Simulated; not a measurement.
# Sr2F2TlCl, r2SCAN: a self-consistent calculation at fixed positions

Program: an electronic-structure code (development build), plane waves with its own PAW datasets. The cell is a stack of two films. It was generated, and needn't be a real material.

## Input

Lengths are in Å, energies in eV and positions fractional. Keys for the starting density, mixing and convergence are left out.

```yaml
crystal:
  lattice:
    - [4.030581, 0.007676, -0.000667]
    - [0.010856, 5.693374, 0.00703]
    - [-0.001264, 0.009427, 7.614674]
  atoms:
    - { symbol: Sr, position: [0.819607, 0.996229, 0.142425] }
    - { symbol: Sr, position: [0.362968, 0.470575, 0.419958] }
    - { symbol: F, position: [0.868025, 0.463313, 0.184332] }
    - { symbol: F, position: [0.397673, 0.931322, 0.438235] }
    - { symbol: Tl, position: [0.155692, 0.605894, 0.750993] }
    - { symbol: Cl, position: [0.709134, 0.09758, 0.76693] }
kpoints:
  mp_grid: { grid: [5, 3, 3], shift: [0.0, 0.5, 0.5] }
magnetization:
  spin_polarized: false
scf:
  occupations: { method: fermi_dirac }
  lower_state_search: "off"
hamiltonian:
  pseudopotentials: { kind: paw }
  xc: r2scan
basis:
  ecutwfc: 500
```

## Result

- Free energy: -21278.0907 eV per cell, -3546.3485 eV per atom (its zero depends on the PAW datasets)
- Energy extrapolated to zero smearing: -21278.0545 eV per cell
- Valence electrons: 54
- k-points at the start of the run: 23
- Spin: not polarised

Electrons near each atom are the smooth valence density's integral over a sphere (radii in Å: Sr 1.40, F 0.96, Tl 1.40, Cl 1.28). The spheres may overlap, only waves up to 11 Å⁻¹ are summed, and the values aren't ionic charges.

| Atom | Electrons |
|---|---|
| Sr 1 | 7.93 |
| Sr 2 | 8.00 |
| F 3 | 6.68 |
| F 4 | 6.66 |
| Tl 5 | 11.23 |
| Cl 6 | 6.17 |

Long-wave Fourier components of the smooth valence density, as its integral over the cell times exp(-iG·r), in electrons:

| h k l | d, Å | Re | Im |
|---|---|---|---|
| 0 0 1 | 7.615 | -4.92 | -1.37 |
| 0 1 0 | 5.693 | -3.87 | 3.33 |
| 0 1 1 | 4.565 | -1.27 | -3.98 |
| 0 1 -1 | 4.554 | 6.02 | -0.49 |
| 1 0 0 | 4.031 | 1.47 | -0.95 |
| 0 0 2 | 3.807 | -10.9 | 0.02 |
| 1 0 -1 | 3.563 | 3.43 | 10.8 |
| 1 0 1 | 3.562 | 17.5 | 13.7 |
| 1 1 0 | 3.296 | 0.99 | 10.1 |
| 1 -1 0 | 3.284 | -14.6 | 8.18 |
| 0 1 2 | 3.168 | 5.19 | -0.57 |
| 0 1 -2 | 3.161 | 7.81 | 0.25 |
| 1 1 1 | 3.026 | -10.5 | 4.74 |
| 1 1 -1 | 3.023 | 12.1 | -0.60 |

This state isn't known to be the ground state.
